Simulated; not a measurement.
# Lu2Bi4O8Br2, PBE: a self-consistent calculation at fixed positions

Program: an electronic-structure code (development build), plane waves with its own PAW datasets. The cell is a slab in vacuum. It was generated, and needn't be a real material.

## Input

Lengths are in Å, energies in eV and positions fractional. Keys for the starting density, mixing and convergence are left out.

```yaml
crystal:
  lattice:
    - [3.818475, 0.0, 0.0]
    - [0.011957, 3.730168, 0.0]
    - [0.0, 0.0, 29.478141]
  atoms:
    - { symbol: Lu, position: [0.09125, 0.989339, 0.247969] }
    - { symbol: Lu, position: [0.179681, 0.020625, 0.557137] }
    - { symbol: Bi, position: [0.648869, 0.485134, 0.16349] }
    - { symbol: Bi, position: [0.613903, 0.585664, 0.469839] }
    - { symbol: Bi, position: [0.447571, 0.613279, 0.016808] }
    - { symbol: Bi, position: [0.582016, 0.52695, 0.326038] }
    - { symbol: O, position: [0.53516, 0.025209, 0.203616] }
    - { symbol: O, position: [0.607978, 0.00417, 0.50281] }
    - { symbol: O, position: [0.097961, 0.495974, 0.202354] }
    - { symbol: O, position: [0.216557, 0.548618, 0.508702] }
    - { symbol: O, position: [0.552014, 0.081699, 0.290268] }
    - { symbol: O, position: [0.705525, 0.012278, 0.604047] }
    - { symbol: O, position: [0.077589, 0.501842, 0.297869] }
    - { symbol: O, position: [0.142838, 0.468043, 0.5954] }
    - { symbol: Br, position: [0.987431, 0.012507, 0.097432] }
    - { symbol: Br, position: [0.006721, 0.985596, 0.390262] }
kpoints:
  mp_grid: { grid: [5, 5, 1], shift: [0.5, 0.5, 0.0] }
magnetization:
  spin_polarized: false
scf:
  occupations: { method: fermi_dirac }
  lower_state_search: "off"
hamiltonian:
  pseudopotentials: { kind: paw }
  xc: pbe
basis:
  ecutwfc: 420
```

## Result

- Free energy: -89155.5955 eV per cell, -5572.2247 eV per atom (its zero depends on the PAW datasets)
- Energy extrapolated to zero smearing: -89155.4541 eV per cell
- Valence electrons: 172
- k-points at the start of the run: 13
- Spin: not polarised

Electrons near each atom are the smooth valence density's integral over a sphere (radii in Å: Lu 1.40, Bi 1.40, O 0.95, Br 1.40). The spheres may overlap, only waves up to 11 Å⁻¹ are summed, and the values aren't ionic charges.

| Atom | Electrons |
|---|---|
| Lu 1 | 23.11 |
| Lu 2 | 23.10 |
| Bi 3 | 12.88 |
| Bi 4 | 13.41 |
| Bi 5 | 12.57 |
| Bi 6 | 13.13 |
| O 7 | 5.74 |
| O 8 | 5.86 |
| O 9 | 5.75 |
| O 10 | 5.79 |
| O 11 | 5.82 |
| O 12 | 5.30 |
| O 13 | 5.81 |
| O 14 | 5.43 |
| Br 15 | 6.07 |
| Br 16 | 6.11 |

Long-wave Fourier components of the smooth valence density, as its integral over the cell times exp(-iG·r), in electrons:

| h k l | d, Å | Re | Im |
|---|---|---|---|
| 0 0 1 | 29.478 | -43.1 | -70.3 |
| 0 0 2 | 14.739 | 5.54 | -27.7 |
| 0 0 3 | 9.826 | -17.8 | 49.8 |
| 0 0 4 | 7.370 | 37.1 | -29.1 |
| 0 0 5 | 5.896 | 6.58 | 3.48 |
| 0 0 6 | 4.913 | 1.47 | -9.18 |
| 0 0 7 | 4.211 | 15.2 | -10.7 |
| 1 0 0 | 3.818 | -0.09 | -15.6 |
| 1 0 1 | 3.787 | -2.78 | 8.54 |
| 1 0 -1 | 3.787 | -11.8 | 11.6 |
| 0 1 0 | 3.730 | 11.5 | 7.25 |
| 0 1 1 | 3.701 | -14.8 | 4.15 |
| 0 1 -1 | 3.701 | -18.6 | -0.02 |
| 1 0 2 | 3.696 | -27.9 | -14.8 |

This state isn't known to be the ground state.
